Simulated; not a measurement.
# La2Hg4, PBE: a self-consistent calculation at fixed positions

Program: an electronic-structure code (development build), plane waves with its own PAW datasets. The cell is strained, with displaced atoms. It was generated, and needn't be a real material.

## Input

Lengths are in Å, energies in eV and positions fractional. Keys for the starting density, mixing and convergence are left out.

```yaml
crystal:
  lattice:
    - [2.472836, 4.286965, 0.055422]
    - [-2.523187, 4.316035, 0.029095]
    - [0.038656, 0.071649, 7.039717]
  atoms:
    - { symbol: La, position: [0.114679, 0.922476, 0.003017] }
    - { symbol: La, position: [0.9584, 0.062833, 0.532606] }
    - { symbol: Hg, position: [0.312535, 0.283336, 0.208983] }
    - { symbol: Hg, position: [0.337725, 0.34608, 0.755101] }
    - { symbol: Hg, position: [0.635916, 0.762249, 0.257356] }
    - { symbol: Hg, position: [0.632404, 0.760109, 0.758153] }
kpoints:
  mp_grid: { grid: [4, 4, 3], shift: [0.0, 0.0, 0.5] }
magnetization:
  spin_polarized: false
scf:
  occupations: { method: fermi_dirac }
  lower_state_search: "off"
hamiltonian:
  pseudopotentials: { kind: paw }
  xc: pbe
basis:
  ecutwfc: 420
```

## Result

- Free energy: -67753.5811 eV per cell, -11292.2635 eV per atom (its zero depends on the PAW datasets)
- Energy extrapolated to zero smearing: -67753.5020 eV per cell
- Valence electrons: 102
- k-points at the start of the run: 26
- Spin: not polarised

Electrons near each atom are the smooth valence density's integral over a sphere (radii in Å: La 1.40, Hg 1.40). The spheres may overlap, only waves up to 11 Å⁻¹ are summed, and the values aren't ionic charges.

| Atom | Electrons |
|---|---|
| La 1 | 8.38 |
| La 2 | 8.24 |
| Hg 3 | 18.93 |
| Hg 4 | 18.80 |
| Hg 5 | 18.91 |
| Hg 6 | 18.82 |

Long-wave Fourier components of the smooth valence density, as its integral over the cell times exp(-iG·r), in electrons:

| h k l | d, Å | Re | Im |
|---|---|---|---|
| 0 0 1 | 7.038 | 5.52 | 2.23 |
| 0 1 0 | 4.342 | 1.60 | 3.65 |
| 1 1 0 | 4.301 | -31.5 | 1.71 |
| 1 0 0 | 4.298 | -24.1 | -7.08 |
| 1 1 1 | 3.703 | -8.05 | 8.90 |
| 1 0 1 | 3.700 | -3.50 | -10.2 |
| 0 1 1 | 3.697 | -2.44 | -3.91 |
| 0 1 -1 | 3.695 | 0.20 | 5.21 |
| 1 1 -1 | 3.637 | 1.56 | -5.06 |
| 1 0 -1 | 3.637 | -1.96 | -7.11 |
| 0 0 2 | 3.519 | -44.6 | -5.54 |
| 1 1 2 | 2.751 | 41.1 | -2.20 |
| 1 0 2 | 2.749 | 24.6 | -0.57 |
| 0 1 2 | 2.735 | 5.05 | -3.67 |

This state isn't known to be the ground state.
